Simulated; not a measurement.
# InK2Cl6F, r2SCAN with spin-orbit coupling: a self-consistent calculation at fixed positions

Program: an electronic-structure code (development build), plane waves with its own PAW datasets. The cell is a known structure type with other elements put in, then strained and with its atoms displaced. It was generated, and needn't be a real material.

## Input

Lengths are in Å, energies in eV and positions fractional. Keys for the starting density, mixing and convergence are left out.

```yaml
crystal:
  lattice:
    - [0.087208, 5.114002, 4.922094]
    - [4.97838, 0.183874, 4.825428]
    - [5.096688, 5.135644, 0.065566]
  atoms:
    - { symbol: In, position: [0.475904, 0.505103, 0.478479] }
    - { symbol: K, position: [0.263069, 0.283331, 0.201794] }
    - { symbol: K, position: [0.720149, 0.802133, 0.716798] }
    - { symbol: Cl, position: [0.735285, 0.264856, 0.267586] }
    - { symbol: Cl, position: [0.21584, 0.779794, 0.265768] }
    - { symbol: Cl, position: [0.300678, 0.771446, 0.709633] }
    - { symbol: Cl, position: [0.770456, 0.269118, 0.737035] }
    - { symbol: Cl, position: [0.289555, 0.263663, 0.728492] }
    - { symbol: Cl, position: [0.749406, 0.741408, 0.22755] }
    - { symbol: F, position: [0.030572, 0.988821, 0.958762] }
kpoints:
  mp_grid: { grid: [3, 3, 3], shift: [0.0, 0.5, 0.0] }
magnetization:
  noncollinear: true
  spin_orbit: true
scf:
  occupations: { method: fermi_dirac }
hamiltonian:
  pseudopotentials: { kind: paw_fr }
  xc: r2scan
basis:
  ecutwfc: 500
```

## Result

- Free energy: -16003.8289 eV per cell, -1600.3829 eV per atom (its zero depends on the PAW datasets)
- Energy extrapolated to zero smearing: -16003.7119 eV per cell
- Valence electrons: 80
- k-points at the start of the run: 14
- Spin: spinor wavefunctions, with every site's spin moment under 0.01 μB

Electrons near each atom are the smooth valence density's integral over a sphere (radii in Å: In 1.40, K 1.40, Cl 1.28, F 0.96). The spheres may overlap, only waves up to 11 Å⁻¹ are summed, and the values aren't ionic charges.

| Atom | Electrons |
|---|---|
| In 1 | 11.94 |
| K 2 | 7.79 |
| K 3 | 7.80 |
| Cl 4 | 6.31 |
| Cl 5 | 6.24 |
| Cl 6 | 6.14 |
| Cl 7 | 6.08 |
| Cl 8 | 6.43 |
| Cl 9 | 6.17 |
| F 10 | 6.50 |

Long-wave Fourier components of the smooth valence density, as its integral over the cell times exp(-iG·r), in electrons:

| h k l | d, Å | Re | Im |
|---|---|---|---|
| 1 1 1 | 5.846 | -4.76 | -2.01 |
| 0 0 1 | 5.744 | -6.76 | 0.19 |
| 1 0 0 | 5.717 | -7.94 | -2.37 |
| 0 1 0 | 5.568 | -3.45 | 0.48 |
| 1 0 1 | 5.028 | 14.0 | -1.56 |
| 0 1 1 | 4.991 | 13.3 | 3.31 |
| 1 1 0 | 4.839 | 13.4 | 1.28 |
| 1 1 2 | 3.617 | 15.6 | 12.0 |
| 2 1 1 | 3.546 | 16.4 | 3.60 |
| 1 0 -1 | 3.487 | 16.8 | -0.59 |
| 1 -1 0 | 3.471 | 16.2 | 1.04 |
| 1 2 1 | 3.461 | 16.6 | 0.62 |
| 0 1 -1 | 3.430 | 15.0 | -7.09 |
| 2 1 2 | 3.080 | -5.11 | -3.39 |

A later search on this cell and these settings reached a lower state, so the state above isn't the ground state.
